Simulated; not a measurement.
# Cl6Y2, PBE: a self-consistent calculation at fixed positions

Program: an electronic-structure code (development build), plane waves with its own PAW datasets. The cell is a slab in vacuum. It was generated, and needn't be a real material.

## Input

Lengths are in Å, energies in eV and positions fractional. Keys for the starting density, mixing and convergence are left out.

```yaml
crystal:
  lattice:
    - [6.896235, 0.0, 0.0]
    - [1.133281, -6.317533, 0.0]
    - [0.0, 0.0, 13.295892]
  atoms:
    - { symbol: Cl, position: [0.144796, 0.842597, 0.1342] }
    - { symbol: Cl, position: [0.394099, 0.500708, 0.38534] }
    - { symbol: "Y", position: [0.760431, 0.275777, 0.402024] }
    - { symbol: "Y", position: [0.799981, 0.085308, 0.107748] }
    - { symbol: Cl, position: [0.43091, 0.283541, 0.064078] }
    - { symbol: Cl, position: [0.671061, 0.971625, 0.300735] }
    - { symbol: Cl, position: [0.662516, 0.782916, 0.025469] }
    - { symbol: Cl, position: [0.884833, 0.386885, 0.223686] }
kpoints:
  mp_grid: { grid: [3, 3, 1], shift: [0.5, 0.5, 0.0] }
magnetization:
  spin_polarized: false
scf:
  occupations: { method: fermi_dirac }
  lower_state_search: "off"
hamiltonian:
  pseudopotentials: { kind: paw }
  xc: pbe
basis:
  ecutwfc: 420
```

## Result

- Free energy: -14186.6967 eV per cell, -1773.3371 eV per atom (its zero depends on the PAW datasets)
- Energy extrapolated to zero smearing: -14186.6403 eV per cell
- Valence electrons: 64
- k-points at the start of the run: 5
- Spin: not polarised

Electrons near each atom are the smooth valence density's integral over a sphere (radii in Å: Cl 1.28, Y 1.40). The spheres may overlap, only waves up to 11 Å⁻¹ are summed, and the values aren't ionic charges.

| Atom | Electrons |
|---|---|
| Cl 1 | 6.17 |
| Cl 2 | 6.12 |
| Y 3 | 8.72 |
| Y 4 | 8.75 |
| Cl 5 | 6.14 |
| Cl 6 | 6.20 |
| Cl 7 | 6.18 |
| Cl 8 | 6.21 |

Long-wave Fourier components of the smooth valence density, as its integral over the cell times exp(-iG·r), in electrons:

| h k l | d, Å | Re | Im |
|---|---|---|---|
| 0 0 1 | 13.296 | 11.6 | -39.1 |
| 1 0 0 | 6.788 | -5.40 | 20.3 |
| 0 0 2 | 6.648 | 4.04 | -5.09 |
| 0 1 0 | 6.317 | 4.65 | -10.3 |
| 1 0 1 | 6.046 | 13.8 | 0.23 |
| 1 0 -1 | 6.046 | -11.5 | 1.53 |
| 0 1 1 | 5.706 | 2.97 | 2.97 |
| 0 1 -1 | 5.706 | 18.7 | 9.21 |
| 1 1 0 | 5.095 | 12.8 | 10.1 |
| 1 1 1 | 4.758 | -1.25 | -5.68 |
| 1 1 -1 | 4.758 | -11.8 | 13.7 |
| 1 0 2 | 4.750 | -11.5 | -8.35 |
| 1 0 -2 | 4.750 | -5.50 | 7.39 |
| 0 1 2 | 4.580 | 3.61 | -10.3 |

This state isn't known to be the ground state.
